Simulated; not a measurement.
# Cd3Y, a composed functional: a self-consistent calculation at fixed positions

Program: an electronic-structure code (development build), plane waves with its own PAW datasets. The cell is a known structure type with other elements put in, then strained and with its atoms displaced. It was generated, and needn't be a real material.

## Input

Lengths are in Å, energies in eV and positions fractional. Keys for the starting density, mixing and convergence are left out.

```yaml
crystal:
  lattice:
    - [4.48317, 0.068984, 0.054589]
    - [0.068984, 4.432334, 0.098146]
    - [0.054589, 0.098146, 4.43975]
  atoms:
    - { symbol: Cd, position: [0.934582, 0.556952, 0.580316] }
    - { symbol: Cd, position: [0.548022, 0.059327, 0.522091] }
    - { symbol: Cd, position: [0.464895, 0.55022, 0.999032] }
    - { symbol: "Y", position: [0.000632, 0.051825, 0.037241] }
kpoints:
  mp_grid: { grid: [4, 4, 4], shift: [0.0, 0.5, 0.0] }
magnetization:
  spin_polarized: false
scf:
  occupations: { method: methfessel_paxton, width: 0.2199 }
  lower_state_search: "off"
hamiltonian:
  pseudopotentials: { kind: paw }
  xc: { exchange: slater, correlation: lda }
basis:
  ecutwfc: 420
```

## Result

- Free energy: -28099.9828 eV per cell, -7024.9957 eV per atom (its zero depends on the PAW datasets)
- Energy extrapolated to zero smearing: -28099.9839 eV per cell
- Valence electrons: 71
- k-points at the start of the run: 32
- Spin: not polarised

Electrons near each atom are the smooth valence density's integral over a sphere (radii in Å: Cd 1.40, Y 1.40). The spheres may overlap, only waves up to 11 Å⁻¹ are summed, and the values aren't ionic charges.

| Atom | Electrons |
|---|---|
| Cd 1 | 18.92 |
| Cd 2 | 18.89 |
| Cd 3 | 18.87 |
| Y 4 | 8.94 |

Long-wave Fourier components of the smooth valence density, as the integral over the cell of the density times exp(-iG·r), in electrons:

| h k l | d, Å | Re | Im |
|---|---|---|---|
| 1 0 0 | 4.481 | -9.18 | 7.84 |
| 0 0 1 | 4.436 | -6.94 | 8.58 |
| 0 1 0 | 4.428 | -8.60 | 2.47 |
| 0 1 1 | 3.204 | -11.7 | -2.49 |
| 1 1 0 | 3.198 | -5.69 | 4.91 |
| 1 0 1 | 3.190 | -9.54 | -9.10 |
| 1 0 -1 | 3.116 | -3.00 | -14.9 |
| 1 -1 0 | 3.103 | -6.67 | -1.76 |
| 0 1 -1 | 3.067 | -7.42 | 8.99 |
| 1 1 1 | 2.656 | 35.4 | -17.7 |
| 1 -1 -1 | 2.560 | 28.9 | 22.1 |
| 1 1 -1 | 2.537 | 36.0 | -1.38 |
| 1 -1 1 | 2.526 | 37.2 | 8.66 |
| 2 0 0 | 2.240 | 28.7 | 6.19 |

This state isn't known to be the ground state.
